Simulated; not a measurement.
# Ag4Ca4, PBE: a self-consistent calculation at fixed positions

Program: an electronic-structure code (development build), plane waves with its own PAW datasets. The cell is strained, with displaced atoms. It was generated, and needn't be a real material.

## Input

Lengths are in Å, energies in eV and positions fractional. Keys for the starting density, mixing and convergence are left out.

```yaml
crystal:
  lattice:
    - [8.020444, 0.073255, -0.070518]
    - [1.953581, -5.828702, 0.032745]
    - [0.040185, 0.040809, -4.563068]
  atoms:
    - { symbol: Ag, position: [0.218113, 0.159985, 0.020759] }
    - { symbol: Ag, position: [0.703485, 0.180946, 0.025495] }
    - { symbol: Ag, position: [0.283867, 0.864633, 0.507542] }
    - { symbol: Ag, position: [0.755391, 0.865227, 0.484793] }
    - { symbol: Ca, position: [0.096121, 0.702665, 0.994502] }
    - { symbol: Ca, position: [0.592845, 0.685914, 0.007005] }
    - { symbol: Ca, position: [0.43418, 0.313075, 0.474067] }
    - { symbol: Ca, position: [0.890383, 0.355134, 0.507762] }
kpoints:
  mp_grid: { grid: [3, 3, 4], shift: [0.0, 0.5, 0.0] }
magnetization:
  spin_polarized: false
scf:
  occupations: { method: fermi_dirac }
  lower_state_search: "off"
hamiltonian:
  pseudopotentials: { kind: paw }
  xc: pbe
basis:
  ecutwfc: 420
```

## Result

- Free energy: -37631.6403 eV per cell, -4703.9550 eV per atom (its zero depends on the PAW datasets)
- Energy extrapolated to zero smearing: -37631.5562 eV per cell
- Valence electrons: 116
- k-points at the start of the run: 19
- Spin: not polarised

Electrons near each atom are the smooth valence density's integral over a sphere (radii in Å: Ag 1.40, Ca 1.40). The spheres may overlap, only waves up to 11 Å⁻¹ are summed, and the values aren't ionic charges.

| Atom | Electrons |
|---|---|
| Ag 1 | 18.04 |
| Ag 2 | 18.10 |
| Ag 3 | 18.05 |
| Ag 4 | 18.08 |
| Ca 5 | 8.37 |
| Ca 6 | 8.45 |
| Ca 7 | 8.43 |
| Ca 8 | 8.41 |

Long-wave Fourier components of the smooth valence density, as the integral over the cell of the density times exp(-iG·r), in electrons:

| h k l | d, Å | Re | Im |
|---|---|---|---|
| 1 0 0 | 7.627 | -6.14 | 1.92 |
| 0 1 0 | 5.846 | 24.8 | -2.91 |
| 1 1 0 | 5.540 | -0.67 | -2.70 |
| 0 0 1 | 4.562 | -0.16 | -6.27 |
| 1 -1 0 | 4.071 | -3.75 | -4.73 |
| 1 0 1 | 3.954 | 4.30 | -0.60 |
| 1 0 -1 | 3.877 | 0.01 | -4.13 |
| 2 0 0 | 3.813 | -42.8 | -7.68 |
| 2 1 0 | 3.772 | -31.1 | -2.49 |
| 0 1 -1 | 3.627 | 0.47 | -21.0 |
| 0 1 1 | 3.567 | -7.06 | -25.1 |
| 1 1 -1 | 3.522 | 0.28 | -0.09 |
| 1 1 1 | 3.521 | 5.32 | 2.21 |
| 1 -1 1 | 3.074 | 2.78 | -4.75 |

This state isn't known to be the ground state.
